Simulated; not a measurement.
# Cr2S4Li2, r2SCAN: a self-consistent calculation at fixed positions

Program: an electronic-structure code (development build), plane waves with its own PAW datasets. The cell is a known structure type with other elements put in, at an estimated volume. It was generated, and needn't be a real material.

## Input

Lengths are in Å, energies in eV and positions fractional. Keys for the starting density, mixing and convergence are left out.

```yaml
crystal:
  lattice:
    - [0.0, 5.54600422, 0.0]
    - [-1.60099383, 0.92433672, 6.70510332]
    - [1.60099383, 0.92433672, 6.70510332]
  atoms:
    - { symbol: Cr, position: [0.0, 0.0, 0.0], spin: 3.0 }
    - { symbol: Cr, position: [0.5, 0.5, 0.5], spin: -3.0 }
    - { symbol: S, position: [0.195, 0.415, 0.415] }
    - { symbol: S, position: [0.695, 0.915, 0.915] }
    - { symbol: Li, position: [0.085, 0.745, 0.745] }
    - { symbol: Li, position: [0.585, 0.245, 0.245] }
    - { symbol: S, position: [0.3, 0.1, 0.1] }
    - { symbol: S, position: [0.8, 0.6, 0.6] }
kpoints:
  mp_grid: { grid: [4, 6, 6], shift: [0.5, 0.5, 0.5] }
magnetization:
  spin_polarized: true
scf:
  occupations: { method: cold, width: 0.0159 }
hamiltonian:
  pseudopotentials: { kind: paw }
  xc: r2scan
basis:
  ecutwfc: 500
```

## Result

- Free energy: -10806.0446 eV per cell, -1350.7556 eV per atom (its zero depends on the PAW datasets)
- Energy extrapolated to zero smearing: -10806.0446 eV per cell
- Valence electrons: 58
- k-points at the start of the run: 42
- Spin: collinear
- Total spin moment of the cell: about 0.0 μB

Electrons near each atom are the smooth valence density's integral over a sphere (radii in Å: Cr 1.40, S 1.32, Li 1.40). The spheres may overlap, only waves up to 11 Å⁻¹ are summed, and the values aren't ionic charges. The spin moments are the program's own, from other spheres that don't overlap.

| Atom | Electrons | Spin moment, μB |
|---|---|---|
| Cr 1 | 14.34 | 2.29 |
| Cr 2 | 14.34 | -2.29 |
| S 3 | 5.82 | 0.00 |
| S 4 | 5.82 | 0.00 |
| Li 5 | 2.47 | 0.01 |
| Li 6 | 2.47 | -0.01 |
| S 7 | 5.67 | 0.00 |
| S 8 | 5.67 | 0.00 |

Long-wave Fourier components of the smooth valence density, as the integral over the cell of the density times exp(-iG·r), in electrons:

| h k l | d, Å | Re | Im |
|---|---|---|---|
| 0 1 1 | 6.705 | 28.5 | -1.13 |
| 0 2 2 | 3.353 | 15.1 | 2.17 |
| 1 0 1 | 2.747 | 12.1 | 3.34 |
| 1 1 0 | 2.747 | 12.1 | 3.34 |
| 2 0 0 | 2.747 | 12.1 | -3.34 |
| 2 1 1 | 2.673 | 17.8 | 2.78 |
| 1 0 -1 | 2.673 | 17.8 | -2.77 |
| 1 -1 0 | 2.673 | 17.8 | -2.77 |
| 1 1 2 | 2.428 | 8.80 | -2.23 |
| 1 2 1 | 2.428 | 8.80 | -2.23 |
| 2 -1 -1 | 2.428 | 8.83 | 2.24 |
| 2 2 2 | 2.283 | 22.4 | -3.44 |
| 1 -2 -1 | 2.283 | 22.4 | 3.45 |
| 1 -1 -2 | 2.283 | 22.4 | 3.45 |

This state isn't known to be the ground state.
